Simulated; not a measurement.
# IFeRu2, r2SCAN: a self-consistent calculation at fixed positions

Program: an electronic-structure code (development build), plane waves with its own PAW datasets. The cell is a known structure type with other elements put in, at an estimated volume. It was generated, and needn't be a real material.

## Input

Lengths are in Å, energies in eV and positions fractional. Keys for the starting density, mixing and convergence are left out.

```yaml
crystal:
  lattice:
    - [1.938871, 3.358221, 0.0]
    - [-1.938871, 3.358221, 0.0]
    - [0.0, -2.238814, 6.724912]
  atoms:
    - { symbol: I, position: [0.0, 0.0, 0.0] }
    - { symbol: Fe, position: [0.5, 0.5, 0.5] }
    - { symbol: Ru, position: [0.23266, 0.23266, 0.69798] }
    - { symbol: Ru, position: [0.76734, 0.76734, 0.30202] }
kpoints:
  mp_grid: { grid: [5, 5, 3], shift: [0.5, 0.5, 0.0] }
magnetization:
  spin_polarized: false
scf:
  occupations: { method: fermi_dirac, width: 0.0333 }
  lower_state_search: "off"
hamiltonian:
  pseudopotentials: { kind: paw }
  xc: r2scan
basis:
  ecutwfc: 500
```

## Result

- Free energy: -23789.0106 eV per cell, -5947.2526 eV per atom (its zero depends on the PAW datasets)
- Energy extrapolated to zero smearing: -23788.9912 eV per cell
- Valence electrons: 65
- k-points at the start of the run: 24
- Spin: not polarised

Electrons near each atom are the smooth valence density's integral over a sphere (radii in Å: I 1.40, Fe 1.40, Ru 1.40). The spheres may overlap, only waves up to 11 Å⁻¹ are summed, and the values aren't ionic charges.

| Atom | Electrons |
|---|---|
| I 1 | 15.04 |
| Fe 2 | 15.52 |
| Ru 3 | 14.77 |
| Ru 4 | 14.77 |

Long-wave Fourier components of the smooth valence density, as its integral over the cell times exp(-iG·r), in electrons:

| h k l | d, Å | Re | Im |
|---|---|---|---|
| 0 0 1 | 6.725 | -9.05 | 0.00 |
| 0 0 2 | 3.362 | 6.44 | 0.00 |
| 0 1 0 | 3.313 | 1.16 | 0.00 |
| 1 0 0 | 3.313 | 1.16 | 0.00 |
| 1 1 -1 | 3.313 | 1.15 | 0.00 |
| 0 1 -1 | 3.186 | 2.56 | 0.00 |
| 1 0 -1 | 3.186 | 2.56 | 0.00 |
| 1 1 0 | 3.186 | 2.54 | 0.00 |
| 0 1 1 | 2.795 | 36.6 | 0.00 |
| 1 0 1 | 2.795 | 36.6 | 0.00 |
| 1 1 -2 | 2.795 | 36.6 | 0.00 |
| 0 1 -2 | 2.581 | 7.03 | 0.00 |
| 1 0 -2 | 2.581 | 7.03 | 0.00 |
| 1 1 1 | 2.581 | 7.04 | 0.00 |

This state isn't known to be the ground state.
